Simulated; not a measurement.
# Rh3CaSiB, PBEsol with spin-orbit coupling: a self-consistent calculation at fixed positions

Program: an electronic-structure code (development build), plane waves with its own PAW datasets. The cell is a crystal's, with a point defect. It was generated, and needn't be a real material.

## Input

Lengths are in Å, energies in eV and positions fractional. Keys for the starting density, mixing and convergence are left out.

```yaml
crystal:
  lattice:
    - [5.606822, 0.012721, 0.058229]
    - [-2.792394, 5.024224, -0.11847]
    - [0.03062, -0.054257, 2.984587]
  atoms:
    - { symbol: Rh, position: [0.507996, 0.017501, 0.013066], spin: 1, spin_axis: [0.01026, -0.01818, 0.99978] }
    - { symbol: Rh, position: [0.504245, 0.498176, 0.978964], spin: 1, spin_axis: [0.01026, -0.01818, 0.99978] }
    - { symbol: Rh, position: [0.995772, 0.494726, 0.992692], spin: 1, spin_axis: [0.01026, -0.01818, 0.99978] }
    - { symbol: Ca, position: [0.011319, 0.005074, 0.499184] }
    - { symbol: Si, position: [0.342594, 0.66434, 0.478032] }
    - { symbol: B, position: [0.670013, 0.330415, 0.488822] }
kpoints:
  mp_grid: { grid: [4, 4, 6], shift: [0.0, 0.5, 0.0] }
magnetization:
  noncollinear: true
  spin_orbit: true
scf:
  occupations: { method: fermi_dirac }
hamiltonian:
  pseudopotentials: { kind: paw_fr }
  xc: pbesol
basis:
  ecutwfc: 420
```

## Result

- Free energy: -21593.1776 eV per cell, -3598.8629 eV per atom (its zero depends on the PAW datasets)
- Energy extrapolated to zero smearing: -21593.1411 eV per cell
- Valence electrons: 68
- k-points at the start of the run: 96
- Spin: spinor wavefunctions, with every site's spin moment under 0.01 μB

Electrons near each atom are the smooth valence density's integral over a sphere (radii in Å: Rh 1.40, Ca 1.40, Si 1.40, B 1.15). The spheres may overlap, only waves up to 11 Å⁻¹ are summed, and the values aren't ionic charges.

| Atom | Electrons |
|---|---|
| Rh 1 | 16.68 |
| Rh 2 | 16.81 |
| Rh 3 | 16.72 |
| Ca 4 | 8.53 |
| Si 5 | 4.85 |
| B 6 | 3.03 |

Long-wave Fourier components of the smooth valence density, as its integral over the cell times exp(-iG·r), in electrons:

| h k l | d, Å | Re | Im |
|---|---|---|---|
| 0 1 0 | 5.028 | -8.99 | -2.21 |
| 1 0 0 | 4.907 | -8.90 | 0.74 |
| 1 -1 0 | 4.886 | -8.70 | -1.19 |
| 0 0 1 | 2.983 | 23.8 | 0.71 |
| 1 1 0 | 2.883 | -2.76 | 0.29 |
| 1 -2 0 | 2.871 | -2.77 | -1.88 |
| 2 -1 0 | 2.803 | -2.96 | -0.24 |
| 0 1 -1 | 2.607 | -13.4 | 1.45 |
| 1 -1 1 | 2.587 | -13.4 | 1.30 |
| 1 0 1 | 2.549 | -13.1 | 0.94 |
| 1 0 -1 | 2.548 | -13.0 | 0.86 |
| 0 1 1 | 2.526 | -13.1 | -3.17 |
| 0 2 0 | 2.514 | 30.7 | -1.23 |
| 1 -1 -1 | 2.506 | -13.0 | -1.87 |

This state isn't known to be the ground state.
